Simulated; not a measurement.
# Pt4Sb8, a composed functional: a self-consistent calculation at fixed positions

Program: an electronic-structure code (development build), plane waves with its own PAW datasets. The cell is a slab in vacuum. It was generated, and needn't be a real material.

## Input

Lengths are in Å, energies in eV and positions fractional. Keys for the starting density, mixing and convergence are left out.

```yaml
crystal:
  lattice:
    - [6.466456, 0.0, 0.0]
    - [0.026921, -6.461754, 0.0]
    - [0.0, 0.0, 22.59410085]
  atoms:
    - { symbol: Pt, position: [0.986593, 0.956062, 0.62379561] }
    - { symbol: Pt, position: [0.508952, 0.996181, 0.48293172] }
    - { symbol: Pt, position: [0.017824, 0.469275, 0.48502803] }
    - { symbol: Pt, position: [0.48189, 0.477628, 0.6230379] }
    - { symbol: Sb, position: [0.383842, 0.398062, 0.43947744] }
    - { symbol: Sb, position: [0.892066, 0.62592, 0.37687806] }
    - { symbol: Sb, position: [0.633691, 0.12613, 0.58548796] }
    - { symbol: Sb, position: [0.10399, 0.861616, 0.51655664] }
    - { symbol: Sb, position: [0.625901, 0.624241, 0.51034034] }
    - { symbol: Sb, position: [0.135025, 0.3653, 0.58337014] }
    - { symbol: Sb, position: [0.373286, 0.867014, 0.37620439] }
    - { symbol: Sb, position: [0.868541, 0.104502, 0.44499385] }
kpoints:
  mp_grid: { grid: [3, 3, 1], shift: [0.5, 0.0, 0.0] }
magnetization:
  spin_polarized: false
scf:
  occupations: { method: cold, width: 0.0102 }
  lower_state_search: "off"
hamiltonian:
  pseudopotentials: { kind: paw }
  xc: { exchange: r2scan, correlation: pbe }
efield:
  axis: 3
  dipole_correction: true
basis:
  ecutwfc: 500
```

## Result

- Free energy: -102124.6173 eV per cell, -8510.3848 eV per atom (its zero depends on the PAW datasets)
- Energy extrapolated to zero smearing: -102124.6171 eV per cell
- Valence electrons: 192
- k-points at the start of the run: 5
- Spin: not polarised

Electrons near each atom are the smooth valence density's integral over a sphere (radii in Å: Pt 1.40, Sb 1.40). The spheres may overlap, only waves up to 11 Å⁻¹ are summed, and the values aren't ionic charges.

| Atom | Electrons |
|---|---|
| Pt 1 | 16.86 |
| Pt 2 | 17.20 |
| Pt 3 | 17.27 |
| Pt 4 | 16.93 |
| Sb 5 | 13.11 |
| Sb 6 | 12.88 |
| Sb 7 | 13.07 |
| Sb 8 | 13.14 |
| Sb 9 | 13.14 |
| Sb 10 | 13.13 |
| Sb 11 | 12.88 |
| Sb 12 | 13.14 |

Long-wave Fourier components of the smooth valence density, as its integral over the cell times exp(-iG·r), in electrons:

| h k l | d, Å | Re | Im |
|---|---|---|---|
| 0 0 1 | 22.594 | -165 | 7.58 |
| 0 0 2 | 11.297 | 98.7 | -9.91 |
| 0 0 3 | 7.531 | -28.4 | 4.52 |
| 1 0 0 | 6.466 | 1.22 | -0.34 |
| 0 1 0 | 6.462 | -1.03 | 2.71 |
| 1 0 1 | 6.217 | -1.50 | 0.39 |
| 1 0 -1 | 6.217 | -0.72 | -0.72 |
| 0 1 1 | 6.213 | 14.7 | 0.51 |
| 0 1 -1 | 6.213 | -13.0 | -1.06 |
| 0 0 4 | 5.649 | -14.2 | 6.93 |
| 1 0 2 | 5.612 | 1.21 | 0.13 |
| 1 0 -2 | 5.612 | 0.60 | 2.58 |
| 0 1 2 | 5.609 | -19.0 | -5.46 |
| 0 1 -2 | 5.609 | 18.0 | -3.07 |

This state isn't known to be the ground state.
